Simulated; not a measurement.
# IKC6Li6, r2SCAN: a self-consistent calculation at fixed positions

Program: an electronic-structure code (development build), plane waves with its own PAW datasets. The cell is a known structure type with other elements put in, then strained and with its atoms displaced. It was generated, and needn't be a real material.

## Input

Lengths are in Å, energies in eV and positions fractional. Keys for the starting density, mixing and convergence are left out.

```yaml
crystal:
  lattice:
    - [4.164697, 2.372258, 2.544546]
    - [-4.202645, 2.616034, 2.366632]
    - [0.192142, -4.99518, 2.462472]
  atoms:
    - { symbol: I, position: [0.00449, 0.980097, 0.991266] }
    - { symbol: K, position: [0.478674, 0.502401, 0.480015] }
    - { symbol: C, position: [0.298042, 0.896693, 0.281541] }
    - { symbol: C, position: [0.301489, 0.260879, 0.920342] }
    - { symbol: C, position: [0.920283, 0.271018, 0.271011] }
    - { symbol: C, position: [0.715708, 0.122492, 0.728493] }
    - { symbol: C, position: [0.081244, 0.738092, 0.723034] }
    - { symbol: C, position: [0.734485, 0.73779, 0.076691] }
    - { symbol: Li, position: [0.660019, 0.354574, 0.991304] }
    - { symbol: Li, position: [0.012239, 0.678639, 0.35985] }
    - { symbol: Li, position: [0.33668, 0.024901, 0.649245] }
    - { symbol: Li, position: [0.329149, 0.652881, 0.994765] }
    - { symbol: Li, position: [0.015987, 0.357202, 0.659974] }
    - { symbol: Li, position: [0.683636, 0.002899, 0.345984] }
kpoints:
  mp_grid: { grid: [4, 4, 4], shift: [0.5, 0.5, 0.5] }
magnetization:
  spin_polarized: false
scf:
  occupations: { method: fermi_dirac, width: 0.0489 }
  lower_state_search: "off"
hamiltonian:
  pseudopotentials: { kind: paw }
  xc: r2scan
basis:
  ecutwfc: 500
```

## Result

- Free energy: -11786.8360 eV per cell, -841.9169 eV per atom (its zero depends on the PAW datasets)
- Energy extrapolated to zero smearing: -11786.8066 eV per cell
- Valence electrons: 68
- k-points at the start of the run: 32
- Spin: not polarised

Electrons near each atom are the smooth valence density's integral over a sphere (radii in Å: I 1.40, K 1.40, C 1.06, Li 1.40). The spheres may overlap, only waves up to 11 Å⁻¹ are summed, and the values aren't ionic charges.

| Atom | Electrons |
|---|---|
| I 1 | 15.83 |
| K 2 | 7.93 |
| C 3 | 3.52 |
| C 4 | 3.57 |
| C 5 | 3.57 |
| C 6 | 3.46 |
| C 7 | 3.87 |
| C 8 | 3.68 |
| Li 9 | 4.21 |
| Li 10 | 3.77 |
| Li 11 | 4.20 |
| Li 12 | 3.85 |
| Li 13 | 3.62 |
| Li 14 | 3.98 |

Long-wave Fourier components of the smooth valence density, as its integral over the cell times exp(-iG·r), in electrons:

| h k l | d, Å | Re | Im |
|---|---|---|---|
| 0 0 1 | 5.249 | 9.69 | 0.29 |
| 1 0 0 | 5.215 | 9.54 | -1.53 |
| 0 1 0 | 5.152 | 9.75 | 1.50 |
| 0 1 -1 | 4.394 | 9.87 | 0.38 |
| 1 0 -1 | 4.178 | 10.1 | -0.22 |
| 1 -1 0 | 4.176 | 10.0 | -2.12 |
| 1 -1 1 | 3.386 | 13.9 | -2.85 |
| 1 0 1 | 3.355 | 14.2 | 2.04 |
| 1 1 -1 | 3.335 | 11.2 | 0.68 |
| 1 1 0 | 3.305 | 15.2 | 2.78 |
| 0 1 1 | 3.225 | 14.9 | 1.67 |
| 1 -1 -1 | 3.162 | 8.93 | -2.27 |
| 0 1 -2 | 2.687 | -1.46 | 1.75 |
| 0 2 -1 | 2.647 | -3.06 | 2.83 |

This state isn't known to be the ground state.
